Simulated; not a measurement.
# CoO3Ca2, PBE +U: a self-consistent calculation at fixed positions

Program: an electronic-structure code (development build), plane waves with its own PAW datasets. The cell is strained, with displaced atoms. It was generated, and needn't be a real material.

## Input

Lengths are in Å, energies in eV and positions fractional. Keys for the starting density, mixing and convergence are left out.

```yaml
crystal:
  lattice:
    - [2.309417, 2.26733, -0.025712]
    - [2.382863, -2.345218, -0.008887]
    - [1.567221, 0.014883, -10.49556]
  atoms:
    - { symbol: Co, position: [0.680951, 0.717381, 0.497551] }
    - { symbol: O, position: [0.161176, 0.171322, 0.503945] }
    - { symbol: O, position: [0.885995, 0.844198, 0.327607] }
    - { symbol: Ca, position: [0.344366, 0.218688, 0.267997] }
    - { symbol: Ca, position: [0.193356, 0.230117, 0.707832] }
    - { symbol: O, position: [0.695818, 0.646071, 0.660942] }
kpoints:
  mp_grid: { grid: [6, 5, 2], shift: [0.5, 0.0, 0.5] }
magnetization:
  spin_polarized: true
scf:
  occupations: { method: fermi_dirac, width: 0.0112 }
hamiltonian:
  pseudopotentials: { kind: paw }
  xc: pbe
  hubbard:
    projectors: all-electron-ortho-atomic
    sites: [{ species: Co, l: d, u_eff: 2.97 }]
basis:
  ecutwfc: 420
```

## Result

- Free energy: -10463.0925 eV per cell, -1743.8488 eV per atom (its zero depends on the PAW datasets)
- Energy extrapolated to zero smearing: -10463.0920 eV per cell
- Valence electrons: 55
- k-points at the start of the run: 30
- Spin: collinear
- Total spin moment of the cell: about 2.5 μB

Electrons near each atom are the smooth valence density's integral over a sphere (radii in Å: Co 1.39, O 0.95, Ca 1.40). The spheres may overlap, only waves up to 11 Å⁻¹ are summed, and the values aren't ionic charges. The spin moments are the program's own, from other spheres that don't overlap.

| Atom | Electrons | Spin moment, μB |
|---|---|---|
| Co 1 | 17.10 | 2.05 |
| O 2 | 5.58 | 0.05 |
| O 3 | 5.75 | 0.01 |
| Ca 4 | 8.85 | 0.00 |
| Ca 5 | 8.82 | 0.01 |
| O 6 | 5.80 | 0.02 |

Eigenvalues of the Hubbard occupation matrices (spin up; spin down):

- Co 1 3d: 0.83 0.99 0.99 0.99 0.99; 0.11 0.13 0.25 0.99 0.99

Long-wave Fourier components of the smooth valence density, as its integral over the cell times exp(-iG·r), in electrons:

| h k l | d, Å | Re | Im |
|---|---|---|---|
| 0 0 1 | 10.483 | -31.9 | -0.59 |
| 0 0 2 | 5.242 | 0.58 | -2.44 |
| 0 0 3 | 3.494 | -1.37 | 2.42 |
| 0 1 0 | 3.324 | 1.35 | 4.26 |
| 0 1 1 | 3.270 | 0.82 | -15.2 |
| 1 0 0 | 3.215 | -2.15 | 4.73 |
| 1 0 1 | 3.176 | 1.62 | -8.49 |
| 0 1 -1 | 3.076 | -0.15 | -4.71 |
| 1 0 -1 | 2.981 | 2.14 | -9.91 |
| 0 1 2 | 2.952 | -4.27 | 18.8 |
| 1 0 2 | 2.890 | -3.45 | 14.8 |
| 0 1 -2 | 2.682 | -0.29 | 9.75 |
| 0 0 4 | 2.621 | 18.8 | 1.96 |
| 1 0 -2 | 2.612 | -1.96 | 9.87 |

This state isn't known to be the ground state.
